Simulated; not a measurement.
# S6P2Ag2, r2SCAN with spin-orbit coupling: a self-consistent calculation at fixed positions

Program: an electronic-structure code (development build), plane waves with its own PAW datasets. The cell matches entry 2105351 of the Crystallography Open Database, at 0.986 times its volume per atom.

## Input

Lengths are in Å, energies in eV and positions fractional. Keys for the starting density, mixing and convergence are left out.

```yaml
crystal:
  lattice:
    - [5.577966, 3.482123, 0.0]
    - [5.577966, -3.482123, 0.0]
    - [1.562199, -3.482123, -5.360987]
  atoms:
    - { symbol: S, position: [0.1818, 0.1349, 0.0469] }
    - { symbol: S, position: [0.8182, 0.8651, 0.9531] }
    - { symbol: P, position: [0.3455, 0.937, 0.4085] }
    - { symbol: P, position: [0.6545, 0.063, 0.5915] }
    - { symbol: S, position: [0.279, 0.221, 0.5] }
    - { symbol: S, position: [0.721, 0.779, 0.5] }
    - { symbol: S, position: [0.2905, 0.6485, 0.642] }
    - { symbol: S, position: [0.7095, 0.3515, 0.358] }
    - { symbol: Ag, position: [0.2715, 0.7285, 0.0] }
    - { symbol: Ag, position: [0.7285, 0.2715, 0.0] }
kpoints:
  mp_grid: { grid: [4, 4, 4], shift: [0.0, 0.0, 0.5] }
magnetization:
  noncollinear: true
  spin_orbit: true
scf:
  occupations: { method: gaussian, width: 0.0216 }
hamiltonian:
  pseudopotentials: { kind: paw_fr }
  xc: r2scan
basis:
  ecutwfc: 500
```

## Result

- Free energy: -22145.7948 eV per cell, -2214.5795 eV per atom (its zero depends on the PAW datasets)
- Energy extrapolated to zero smearing: -22145.7948 eV per cell
- Valence electrons: 84
- k-points at the start of the run: 20
- Spin: spinor wavefunctions, with every site's spin moment under 0.01 μB

Electrons near each atom are the smooth valence density's integral over a sphere (radii in Å: S 1.32, P 1.39, Ag 1.40). The spheres may overlap, only waves up to 11 Å⁻¹ are summed, and the values aren't ionic charges.

| Atom | Electrons |
|---|---|
| S 1 | 5.52 |
| S 2 | 5.52 |
| P 3 | 5.64 |
| P 4 | 5.64 |
| S 5 | 5.53 |
| S 6 | 5.53 |
| S 7 | 5.50 |
| S 8 | 5.50 |
| Ag 9 | 17.96 |
| Ag 10 | 17.96 |

Long-wave Fourier components of the smooth valence density, as the integral over the cell of the density times exp(-iG·r), in electrons:

| h k l | d, Å | Re | Im |
|---|---|---|---|
| 0 1 1 | 5.491 | -8.61 | 0.00 |
| 1 0 0 | 5.491 | -8.61 | 0.00 |
| 0 0 1 | 5.361 | 21.2 | 0.00 |
| 1 1 0 | 5.355 | 27.3 | 0.00 |
| 1 0 -1 | 4.828 | 3.77 | 0.00 |
| 0 1 0 | 4.828 | 3.77 | 0.00 |
| 1 1 1 | 4.464 | 24.5 | 0.00 |
| 1 -1 -1 | 3.482 | -15.5 | 0.00 |
| 1 1 -1 | 3.349 | 33.3 | 0.00 |
| 0 1 2 | 3.279 | 3.72 | 0.00 |
| 1 0 1 | 3.279 | 3.72 | 0.00 |
| 1 2 1 | 3.276 | -10.4 | 0.00 |
| 2 1 0 | 3.276 | -10.4 | 0.00 |
| 1 -1 -2 | 2.920 | -20.4 | 0.00 |

This state isn't known to be the ground state.
